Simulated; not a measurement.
# TaF3, a composed functional: a self-consistent calculation at fixed positions

Program: an electronic-structure code (development build), plane waves with its own PAW datasets. The cell is strained, with displaced atoms. It was generated, and needn't be a real material.

## Input

Lengths are in Å, energies in eV and positions fractional. Keys for the starting density, mixing and convergence are left out.

```yaml
crystal:
  lattice:
    - [3.891445, -0.032715, 0.006378]
    - [-0.032715, 3.870496, 0.001108]
    - [0.006378, 0.001108, 3.988028]
  atoms:
    - { symbol: Ta, position: [0.988993, 0.010286, 0.000291] }
    - { symbol: F, position: [0.500119, 0.005025, 0.011241] }
    - { symbol: F, position: [0.998005, 0.509703, 0.957932] }
    - { symbol: F, position: [0.017178, 0.008152, 0.501546] }
kpoints:
  mp_grid: { grid: [5, 5, 5], shift: [0.5, 0.5, 0.5] }
magnetization:
  spin_polarized: false
scf:
  occupations: { method: fermi_dirac }
  lower_state_search: "off"
hamiltonian:
  pseudopotentials: { kind: paw }
  xc: { exchange: { slater: 0.25, rpbe: 0.75 }, correlation: lyp }
basis:
  ecutwfc: 420
```

## Result

- Free energy: -12261.3402 eV per cell, -3065.3351 eV per atom (its zero depends on the PAW datasets)
- Energy extrapolated to zero smearing: -12261.2734 eV per cell
- Valence electrons: 34
- k-points at the start of the run: 63
- Spin: not polarised

Electrons near each atom are the smooth valence density's integral over a sphere (radii in Å: Ta 1.40, F 0.96). The spheres may overlap, only waves up to 11 Å⁻¹ are summed, and the values aren't ionic charges.

| Atom | Electrons |
|---|---|
| Ta 1 | 12.13 |
| F 2 | 6.84 |
| F 3 | 6.85 |
| F 4 | 6.80 |

Long-wave Fourier components of the smooth valence density, as its integral over the cell times exp(-iG·r), in electrons:

| h k l | d, Å | Re | Im |
|---|---|---|---|
| 0 0 1 | 3.988 | 14.3 | 1.21 |
| 1 0 0 | 3.891 | 14.3 | 0.00 |
| 0 1 0 | 3.870 | 14.3 | -0.67 |
| 1 0 1 | 2.790 | 0.66 | 2.83 |
| 1 0 -1 | 2.780 | 0.67 | -0.72 |
| 0 1 1 | 2.778 | 0.88 | -1.68 |
| 0 1 -1 | 2.776 | 1.07 | 1.71 |
| 1 -1 0 | 2.767 | 0.76 | -0.03 |
| 1 1 0 | 2.721 | 0.66 | -0.37 |
| 1 -1 1 | 2.276 | -8.76 | -0.41 |
| 1 -1 -1 | 2.272 | -8.92 | 1.23 |
| 1 1 1 | 2.251 | -8.76 | 0.27 |
| 1 1 -1 | 2.245 | -8.67 | 1.90 |
| 0 0 2 | 1.994 | 14.9 | 1.35 |

This state isn't known to be the ground state.
